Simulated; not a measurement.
# CaPd, r2SCAN +U: a self-consistent calculation at fixed positions

Program: an electronic-structure code (development build), plane waves with its own PAW datasets. The cell is a known structure type with other elements put in, at an estimated volume. It was generated, and needn't be a real material.

## Input

Lengths are in Å, energies in eV and positions fractional. Keys for the starting density, mixing and convergence are left out.

```yaml
crystal:
  lattice:
    - [0.0, 2.63061192, 2.63061192]
    - [2.63061192, 0.0, 2.63061192]
    - [2.63061192, 2.63061192, 0.0]
  atoms:
    - { symbol: Ca, position: [0.0, 0.0, 0.0] }
    - { symbol: Pd, position: [0.5, 0.5, 0.5] }
kpoints:
  mp_grid: { grid: [6, 6, 6], shift: [0.0, 0.0, 0.0] }
magnetization:
  spin_polarized: false
scf:
  occupations: { method: fermi_dirac }
  lower_state_search: "off"
hamiltonian:
  pseudopotentials: { kind: paw }
  xc: r2scan
  hubbard:
    projectors: all-electron-ortho-atomic
    sites: [{ species: Pd, l: d, u_eff: 1.35 }]
basis:
  ecutwfc: 500
```

## Result

- Free energy: -8807.3888 eV per cell, -4403.6944 eV per atom (its zero depends on the PAW datasets)
- Energy extrapolated to zero smearing: -8807.3868 eV per cell
- Valence electrons: 28
- k-points at the start of the run: 16
- Spin: not polarised

Electrons near each atom are the smooth valence density's integral over a sphere (radii in Å: Ca 1.40, Pd 1.40). The spheres may overlap, only waves up to 11 Å⁻¹ are summed, and the values aren't ionic charges.

| Atom | Electrons |
|---|---|
| Ca 1 | 8.90 |
| Pd 2 | 17.56 |

Eigenvalues of the Hubbard occupation matrices (for one spin):

- Pd 2 4d: 0.98 0.98 0.98 0.98 0.98

Long-wave Fourier components of the smooth valence density, as the integral over the cell of the density times exp(-iG·r), in electrons:

| h k l | d, Å | Re | Im |
|---|---|---|---|
| 0 0 1 | 3.038 | -6.16 | 0.00 |
| 0 1 0 | 3.038 | -6.16 | 0.00 |
| 1 0 0 | 3.038 | -6.16 | 0.00 |
| 1 1 1 | 3.038 | -6.16 | 0.00 |
| 0 1 1 | 2.631 | 15.4 | 0.00 |
| 1 0 1 | 2.631 | 15.4 | 0.00 |
| 1 1 0 | 2.631 | 15.4 | 0.00 |
| 0 1 -1 | 1.860 | 9.80 | 0.00 |
| 1 0 -1 | 1.860 | 9.80 | 0.00 |
| 1 1 2 | 1.860 | 9.80 | 0.00 |
| 1 2 1 | 1.860 | 9.80 | 0.00 |
| 1 -1 0 | 1.860 | 9.80 | 0.00 |
| 2 1 1 | 1.860 | 9.80 | 0.00 |
| 0 1 2 | 1.586 | -2.50 | 0.00 |

This state isn't known to be the ground state.
